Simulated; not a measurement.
# CsF6Nb, PBEsol: a self-consistent calculation at fixed positions

Program: an electronic-structure code (development build), plane waves with its own PAW datasets. The cell is strained, with displaced atoms. It was generated, and needn't be a real material.

## Input

Lengths are in Å, energies in eV and positions fractional. Keys for the starting density, mixing and convergence are left out.

```yaml
crystal:
  lattice:
    - [3.914388, 2.353812, 2.683091]
    - [-3.984798, 2.364517, 2.77594]
    - [-0.025934, -4.671525, 2.690453]
  atoms:
    - { symbol: Cs, position: [0.998384, 0.999529, 0.00553] }
    - { symbol: F, position: [0.211664, 0.584443, 0.311267] }
    - { symbol: F, position: [0.312143, 0.205327, 0.584052] }
    - { symbol: F, position: [0.576845, 0.31436, 0.204639] }
    - { symbol: F, position: [0.802362, 0.417433, 0.689271] }
    - { symbol: F, position: [0.686609, 0.803553, 0.410109] }
    - { symbol: F, position: [0.413271, 0.685556, 0.783715] }
    - { symbol: Nb, position: [0.500346, 0.504916, 0.493635] }
kpoints:
  mp_grid: { grid: [4, 4, 4], shift: [0.5, 0.5, 0.0] }
magnetization:
  spin_polarized: false
scf:
  occupations: { method: fermi_dirac }
  lower_state_search: "off"
hamiltonian:
  pseudopotentials: { kind: paw }
  xc: pbesol
basis:
  ecutwfc: 420
```

## Result

- Free energy: -14892.4484 eV per cell, -1861.5560 eV per atom (its zero depends on the PAW datasets)
- Energy extrapolated to zero smearing: -14892.4484 eV per cell
- Valence electrons: 64
- k-points at the start of the run: 32
- Spin: not polarised

Electrons near each atom are the smooth valence density's integral over a sphere (radii in Å: Cs 1.40, F 0.96, Nb 1.40). The spheres may overlap, only waves up to 11 Å⁻¹ are summed, and the values aren't ionic charges.

| Atom | Electrons |
|---|---|
| Cs 1 | 6.68 |
| F 2 | 6.76 |
| F 3 | 6.69 |
| F 4 | 6.73 |
| F 5 | 6.71 |
| F 6 | 6.70 |
| F 7 | 6.73 |
| Nb 8 | 12.51 |

Long-wave Fourier components of the smooth valence density, as its integral over the cell times exp(-iG·r), in electrons:

| h k l | d, Å | Re | Im |
|---|---|---|---|
| 0 1 0 | 5.331 | -16.3 | 0.24 |
| 0 0 1 | 5.293 | -16.6 | -0.63 |
| 1 0 0 | 5.217 | -16.5 | -0.43 |
| 0 1 -1 | 4.035 | 11.8 | -0.29 |
| 1 0 -1 | 4.026 | 12.3 | -0.48 |
| 1 -1 0 | 3.949 | 12.0 | 0.84 |
| 1 1 0 | 3.542 | 12.0 | 0.21 |
| 0 1 1 | 3.528 | 12.0 | -0.59 |
| 1 0 1 | 3.468 | 12.3 | 1.15 |
| 1 1 -1 | 3.241 | -9.06 | 0.83 |
| 1 -1 -1 | 3.186 | -8.31 | 0.18 |
| 1 -1 1 | 3.145 | -7.96 | -1.92 |
| 1 1 1 | 2.716 | 21.2 | -0.03 |
| 0 2 0 | 2.666 | -2.22 | 0.06 |

This state isn't known to be the ground state.
